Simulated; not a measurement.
# O6Sn4K4B, PBE: a self-consistent calculation at fixed positions

Program: an electronic-structure code (development build), plane waves with its own PAW datasets. The cell is a crystal's, with a point defect. It was generated, and needn't be a real material.

## Input

Lengths are in Å, energies in eV and positions fractional. Keys for the starting density, mixing and convergence are left out.

```yaml
crystal:
  lattice:
    - [8.913536, 1.700988, 4.666958]
    - [-3.028441, 1.776295, 4.747572]
    - [-0.010338, -3.465401, 4.70945]
  atoms:
    - { symbol: O, position: [0.994833, 0.979775, 0.512515] }
    - { symbol: O, position: [0.504899, 0.522008, 0.484391] }
    - { symbol: O, position: [0.248134, 0.242527, 0.005028] }
    - { symbol: O, position: [0.754981, 0.767098, 0.000384] }
    - { symbol: O, position: [0.015275, 0.49827, 0.003053] }
    - { symbol: O, position: [0.495356, 0.016717, 0.983156] }
    - { symbol: Sn, position: [0.115651, 0.349498, 0.250485] }
    - { symbol: Sn, position: [0.628233, 0.859334, 0.219918] }
    - { symbol: Sn, position: [0.391743, 0.127404, 0.755328] }
    - { symbol: Sn, position: [0.890196, 0.63837, 0.754128] }
    - { symbol: K, position: [0.002935, 0.99651, 0.979906] }
    - { symbol: K, position: [0.489449, 0.463399, 0.017434] }
    - { symbol: K, position: [0.233159, 0.765641, 0.510952] }
    - { symbol: K, position: [0.752379, 0.263474, 0.494597] }
    - { symbol: B, position: [0.230163, 0.196958, 0.537437] }
kpoints:
  mp_grid: { grid: [2, 4, 4], shift: [0.5, 0.5, 0.0] }
magnetization:
  spin_polarized: false
scf:
  occupations: { method: fermi_dirac }
  lower_state_search: "off"
hamiltonian:
  pseudopotentials: { kind: paw }
  xc: pbe
basis:
  ecutwfc: 420
```

## Result

- Free energy: -33805.9143 eV per cell, -2253.7276 eV per atom (its zero depends on the PAW datasets)
- Energy extrapolated to zero smearing: -33805.8240 eV per cell
- Valence electrons: 131
- k-points at the start of the run: 16
- Spin: not polarised

Electrons near each atom are the smooth valence density's integral over a sphere (radii in Å: O 0.95, Sn 1.40, K 1.40, B 1.15). The spheres may overlap, only waves up to 11 Å⁻¹ are summed, and the values aren't ionic charges.

| Atom | Electrons |
|---|---|
| O 1 | 5.76 |
| O 2 | 5.68 |
| O 3 | 5.65 |
| O 4 | 5.76 |
| O 5 | 5.75 |
| O 6 | 5.78 |
| Sn 7 | 12.79 |
| Sn 8 | 12.80 |
| Sn 9 | 12.76 |
| Sn 10 | 12.58 |
| K 11 | 7.91 |
| K 12 | 7.87 |
| K 13 | 7.91 |
| K 14 | 7.85 |
| B 15 | 2.55 |

Long-wave Fourier components of the smooth valence density, as its integral over the cell times exp(-iG·r), in electrons:

| h k l | d, Å | Re | Im |
|---|---|---|---|
| 1 0 0 | 9.664 | 2.23 | -3.01 |
| 0 1 0 | 5.123 | 3.04 | -2.81 |
| 1 0 1 | 5.064 | -0.86 | 3.45 |
| 0 1 1 | 4.983 | -0.02 | 3.68 |
| 1 -1 0 | 4.915 | 14.6 | -3.72 |
| 0 0 1 | 4.889 | 11.3 | 1.24 |
| 2 0 0 | 4.832 | 13.8 | -2.07 |
| 1 1 1 | 4.721 | -39.3 | 4.28 |
| 1 1 0 | 4.217 | -27.4 | 1.65 |
| 1 -1 -1 | 4.184 | -27.4 | 5.68 |
| 2 0 1 | 4.167 | -23.1 | 3.70 |
| 1 0 -1 | 3.890 | -3.31 | 0.47 |
| 2 -1 0 | 3.889 | -1.94 | 0.30 |
| 2 1 1 | 3.756 | -1.40 | -2.26 |

This state isn't known to be the ground state.
